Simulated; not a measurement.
# La4Sn2Zn9, r2SCAN: a self-consistent calculation at fixed positions

Program: an electronic-structure code (development build), plane waves with its own PAW datasets. The cell is a crystal's, with a point defect. It was generated, and needn't be a real material.

## Input

Lengths are in Å, energies in eV and positions fractional. Keys for the starting density, mixing and convergence are left out.

```yaml
crystal:
  lattice:
    - [4.588189, 0.003286, -0.017282]
    - [2.288046, -8.509321, 0.006359]
    - [0.034688, 0.016357, -9.22473]
  atoms:
    - { symbol: La, position: [0.806664, 0.408288, 0.752525] }
    - { symbol: La, position: [0.212153, 0.582433, 0.246596] }
    - { symbol: La, position: [0.994113, 0.001644, 0.001685] }
    - { symbol: La, position: [0.007104, 0.998167, 0.49748] }
    - { symbol: Sn, position: [0.433623, 0.108582, 0.74942] }
    - { symbol: Sn, position: [0.55828, 0.881818, 0.246207] }
    - { symbol: Zn, position: [0.192452, 0.633252, 0.895262] }
    - { symbol: Zn, position: [0.832573, 0.36941, 0.3916] }
    - { symbol: Zn, position: [0.827809, 0.365658, 0.108094] }
    - { symbol: Zn, position: [0.192378, 0.622138, 0.606769] }
    - { symbol: Zn, position: [0.342395, 0.308499, 0.984127] }
    - { symbol: Zn, position: [0.655519, 0.686518, 0.007931] }
    - { symbol: Zn, position: [0.34503, 0.308334, 0.518424] }
    - { symbol: Zn, position: [0.598431, 0.788252, 0.750264] }
    - { symbol: Zn, position: [0.39967, 0.209626, 0.251866] }
kpoints:
  mp_grid: { grid: [4, 2, 2], shift: [0.5, 0.0, 0.5] }
magnetization:
  spin_polarized: false
scf:
  occupations: { method: fermi_dirac }
  lower_state_search: "off"
hamiltonian:
  pseudopotentials: { kind: paw }
  xc: r2scan
basis:
  ecutwfc: 500
```

## Result

- Free energy: -67073.8243 eV per cell, -4471.5883 eV per atom (its zero depends on the PAW datasets)
- Energy extrapolated to zero smearing: -67073.6957 eV per cell
- Valence electrons: 180
- k-points at the start of the run: 8
- Spin: not polarised

Electrons near each atom are the smooth valence density's integral over a sphere (radii in Å: La 1.40, Sn 1.40, Zn 1.40). The spheres may overlap, only waves up to 11 Å⁻¹ are summed, and the values aren't ionic charges.

| Atom | Electrons |
|---|---|
| La 1 | 8.18 |
| La 2 | 8.16 |
| La 3 | 8.12 |
| La 4 | 8.11 |
| Sn 5 | 12.41 |
| Sn 6 | 12.37 |
| Zn 7 | 11.29 |
| Zn 8 | 11.25 |
| Zn 9 | 11.30 |
| Zn 10 | 11.12 |
| Zn 11 | 11.32 |
| Zn 12 | 11.36 |
| Zn 13 | 11.34 |
| Zn 14 | 11.14 |
| Zn 15 | 11.21 |

Long-wave Fourier components of the smooth valence density, as its integral over the cell times exp(-iG·r), in electrons:

| h k l | d, Å | Re | Im |
|---|---|---|---|
| 0 0 1 | 9.225 | 12.1 | 1.35 |
| 0 1 0 | 8.511 | -15.9 | -11.1 |
| 0 1 -1 | 6.266 | 9.79 | 11.0 |
| 0 1 1 | 6.244 | -17.5 | 10.2 |
| 0 0 2 | 4.612 | -3.04 | -1.75 |
| 1 0 0 | 4.432 | -19.2 | -10.4 |
| 1 1 0 | 4.428 | -21.4 | 5.61 |
| 0 2 0 | 4.255 | -20.2 | 6.53 |
| 0 1 -2 | 4.061 | -15.4 | -9.27 |
| 0 1 2 | 4.049 | -13.9 | -8.05 |
| 1 0 1 | 4.007 | 3.70 | 6.71 |
| 1 1 1 | 4.002 | -11.4 | -8.39 |
| 1 1 -1 | 3.982 | 2.48 | -7.54 |
| 1 0 -1 | 3.982 | -14.6 | 10.4 |

This state isn't known to be the ground state.
